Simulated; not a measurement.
# TeIBi, r2SCAN: a self-consistent calculation at fixed positions

Program: an electronic-structure code (development build), plane waves with its own PAW datasets. The cell is a slab in vacuum. It was generated, and needn't be a real material.

## Input

Lengths are in Å, energies in eV and positions fractional. Keys for the starting density, mixing and convergence are left out.

```yaml
crystal:
  lattice:
    - [6.864214, 0.0, 0.0]
    - [0.042073, -4.35744, 0.0]
    - [0.0, 0.0, 19.41354457]
  atoms:
    - { symbol: Te, position: [0.401309, 0.101716, 0.50436004] }
    - { symbol: I, position: [0.712493, 0.545851, 0.43783864] }
    - { symbol: Bi, position: [0.042869, 0.569627, 0.56216136] }
kpoints:
  mp_grid: { grid: [3, 4, 1], shift: [0.0, 0.0, 0.0] }
magnetization:
  spin_polarized: false
scf:
  occupations: { method: fermi_dirac }
  lower_state_search: "off"
hamiltonian:
  pseudopotentials: { kind: paw }
  xc: r2scan
efield:
  axis: 3
  dipole_correction: true
  amplitude: -0.232
basis:
  ecutwfc: 500
```

## Result

- Free energy: -26932.4099 eV per cell, -8977.4700 eV per atom (its zero depends on the PAW datasets)
- Energy extrapolated to zero smearing: -26932.3974 eV per cell
- Valence electrons: 48
- k-points at the start of the run: 7
- Spin: not polarised

Electrons near each atom are the smooth valence density's integral over a sphere (radii in Å: Te 1.40, I 1.40, Bi 1.40). The spheres may overlap, only waves up to 11 Å⁻¹ are summed, and the values aren't ionic charges.

| Atom | Electrons |
|---|---|
| Te 1 | 13.83 |
| I 2 | 14.97 |
| Bi 3 | 12.56 |

Long-wave Fourier components of the smooth valence density, as its integral over the cell times exp(-iG·r), in electrons:

| h k l | d, Å | Re | Im |
|---|---|---|---|
| 0 0 1 | 19.413 | -44.8 | -0.35 |
| 0 0 2 | 9.707 | 36.3 | 0.66 |
| 1 0 0 | 6.864 | -2.69 | 2.99 |
| 1 0 1 | 6.471 | 10.3 | 3.45 |
| 1 0 -1 | 6.471 | -3.68 | -7.70 |
| 0 0 3 | 6.471 | -24.7 | -0.85 |
| 1 0 2 | 5.604 | -17.5 | -10.0 |
| 1 0 -2 | 5.604 | 7.46 | 9.59 |
| 0 0 4 | 4.853 | 12.8 | 0.82 |
| 1 0 3 | 4.708 | 22.5 | 15.2 |
| 1 0 -3 | 4.708 | -8.18 | -8.45 |
| 0 1 0 | 4.357 | -12.2 | 0.89 |
| 0 1 1 | 4.252 | 10.4 | 1.05 |
| 0 1 -1 | 4.252 | 10.5 | -1.63 |

This state isn't known to be the ground state.
